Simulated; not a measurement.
# Ru3Si2Ce, PBE: a self-consistent calculation at fixed positions

Program: an electronic-structure code (development build), plane waves with its own PAW datasets. The cell is disordered. It was generated, and needn't be a real material.

## Input

Lengths are in Å, energies in eV and positions fractional. Keys for the starting density, mixing and convergence are left out.

```yaml
crystal:
  lattice:
    - [4.938363, 0.222987, -0.601254]
    - [-0.643056, 4.882456, 0.906729]
    - [0.175651, 0.742822, 4.361719]
  atoms:
    - { symbol: Ru, position: [0.993925, 0.224941, 0.562832] }
    - { symbol: Ru, position: [0.560507, 0.891471, 0.565347] }
    - { symbol: Ru, position: [0.042543, 0.567264, 0.977655] }
    - { symbol: Si, position: [0.093285, 0.804632, 0.415535] }
    - { symbol: Si, position: [0.486273, 0.707979, 0.139586] }
    - { symbol: Ce, position: [0.508896, 0.282121, 0.906873] }
kpoints:
  mp_grid: { grid: [4, 4, 4], shift: [0.5, 0.0, 0.5] }
magnetization:
  spin_polarized: false
scf:
  occupations: { method: fermi_dirac }
  lower_state_search: "off"
hamiltonian:
  pseudopotentials: { kind: paw }
  xc: pbe
basis:
  ecutwfc: 420
```

## Result

- Free energy: -25483.1645 eV per cell, -4247.1941 eV per atom (its zero depends on the PAW datasets)
- Energy extrapolated to zero smearing: -25483.0344 eV per cell
- Valence electrons: 68
- k-points at the start of the run: 32
- Spin: not polarised

Electrons near each atom are the smooth valence density's integral over a sphere (radii in Å: Ru 1.40, Si 1.40, Ce 1.40). The spheres may overlap, only waves up to 11 Å⁻¹ are summed, and the values aren't ionic charges.

| Atom | Electrons |
|---|---|
| Ru 1 | 15.10 |
| Ru 2 | 15.45 |
| Ru 3 | 15.29 |
| Si 4 | 3.64 |
| Si 5 | 3.85 |
| Ce 6 | 9.62 |

Long-wave Fourier components of the smooth valence density, as its integral over the cell times exp(-iG·r), in electrons:

| h k l | d, Å | Re | Im |
|---|---|---|---|
| 1 0 0 | 4.948 | 4.98 | 0.74 |
| 0 1 0 | 4.697 | -1.12 | -2.47 |
| 0 0 1 | 4.166 | -4.87 | 12.5 |
| 0 1 1 | 3.807 | -15.8 | 5.09 |
| 1 -1 0 | 3.564 | -14.3 | 13.2 |
| 1 1 0 | 3.268 | -13.1 | -2.09 |
| 1 0 -1 | 3.250 | 4.93 | -4.94 |
| 1 -1 -1 | 3.184 | -1.38 | -18.8 |
| 1 0 1 | 3.127 | 1.38 | -6.49 |
| 1 1 1 | 2.874 | 0.99 | 15.4 |
| 0 1 -1 | 2.703 | -19.8 | 1.58 |
| 2 0 0 | 2.474 | 23.9 | -9.52 |
| 0 2 1 | 2.418 | 6.31 | -12.2 |
| 1 -1 1 | 2.397 | -8.00 | -17.6 |

This state isn't known to be the ground state.
